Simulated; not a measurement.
# Sm2S2, r2SCAN +U: a self-consistent calculation at fixed positions

Program: an electronic-structure code (development build), plane waves with its own PAW datasets. The cell is a known structure type with other elements put in, at an estimated volume. It was generated, and needn't be a real material.

## Input

Lengths are in Å, energies in eV and positions fractional. Keys for the starting density, mixing and convergence are left out.

```yaml
crystal:
  lattice:
    - [6.09834164, 3.04917082, 3.04917082]
    - [3.04917082, 6.09834164, 3.04917082]
    - [3.04917082, 3.04917082, 6.09834164]
  symmetry: { detect: false, time_reversal: true }
  atoms:
    - { symbol: Sm, position: [0.0, 0.0, 0.0], spin: 6.0 }
    - { symbol: Sm, position: [0.5, 0.5, 0.5], spin: 6.0 }
    - { symbol: S, position: [0.25, 0.25, 0.25] }
    - { symbol: S, position: [0.75, 0.75, 0.75] }
kpoints:
  mp_grid: { grid: [5, 5, 5], shift: [0.0, 0.0, 0.0] }
magnetization:
  spin_polarized: true
scf:
  occupations: { method: fermi_dirac }
hamiltonian:
  pseudopotentials: { kind: paw }
  xc: r2scan
  hubbard:
    projectors: all-electron-ortho-atomic
    sites: [{ species: Sm, l: f, u_eff: 3.6 }]
basis:
  ecutwfc: 500
```

## Result

- Free energy: -18337.1498 eV per cell, -4584.2874 eV per atom (its zero depends on the PAW datasets)
- Energy extrapolated to zero smearing: -18337.1355 eV per cell
- Valence electrons: 44
- k-points at the start of the run: 63
- Spin: collinear
- Total spin moment of the cell: about 12.0 μB

Electrons near each atom are the smooth valence density's integral over a sphere (radii in Å: Sm 1.40, S 1.32). The spheres may overlap, only waves up to 11 Å⁻¹ are summed, and the values aren't ionic charges. The spin moments are the program's own, from other spheres that don't overlap.

| Atom | Electrons | Spin moment, μB |
|---|---|---|
| Sm 1 | 13.75 | 5.88 |
| Sm 2 | 13.75 | 5.88 |
| S 3 | 5.36 | -0.07 |
| S 4 | 5.36 | -0.07 |

Long-wave Fourier components of the smooth valence density, as its integral over the cell times exp(-iG·r), in electrons:

| h k l | d, Å | Re | Im |
|---|---|---|---|
| 1 0 1 | 3.521 | 13.3 | 0.00 |
| 2 2 2 | 3.521 | 13.3 | 0.00 |
| 0 1 1 | 3.521 | 13.3 | 0.00 |
| 1 1 0 | 3.521 | 13.3 | 0.00 |
| 2 1 1 | 3.049 | 23.6 | 0.00 |
| 1 1 2 | 3.049 | 23.6 | 0.00 |
| 1 2 1 | 3.049 | 23.6 | 0.00 |
| 1 0 -1 | 2.156 | 14.1 | 0.00 |
| 1 -1 0 | 2.156 | 14.1 | 0.00 |
| 3 2 3 | 2.156 | 14.1 | 0.00 |
| 3 3 2 | 2.156 | 14.1 | 0.00 |
| 0 1 -1 | 2.156 | 14.1 | 0.00 |
| 2 3 3 | 2.156 | 14.1 | 0.00 |
| 2 0 1 | 2.062 | -0.02 | 0.00 |

This state isn't known to be the ground state. An open f shell has many self-consistent states, and a run often ends in a higher one.
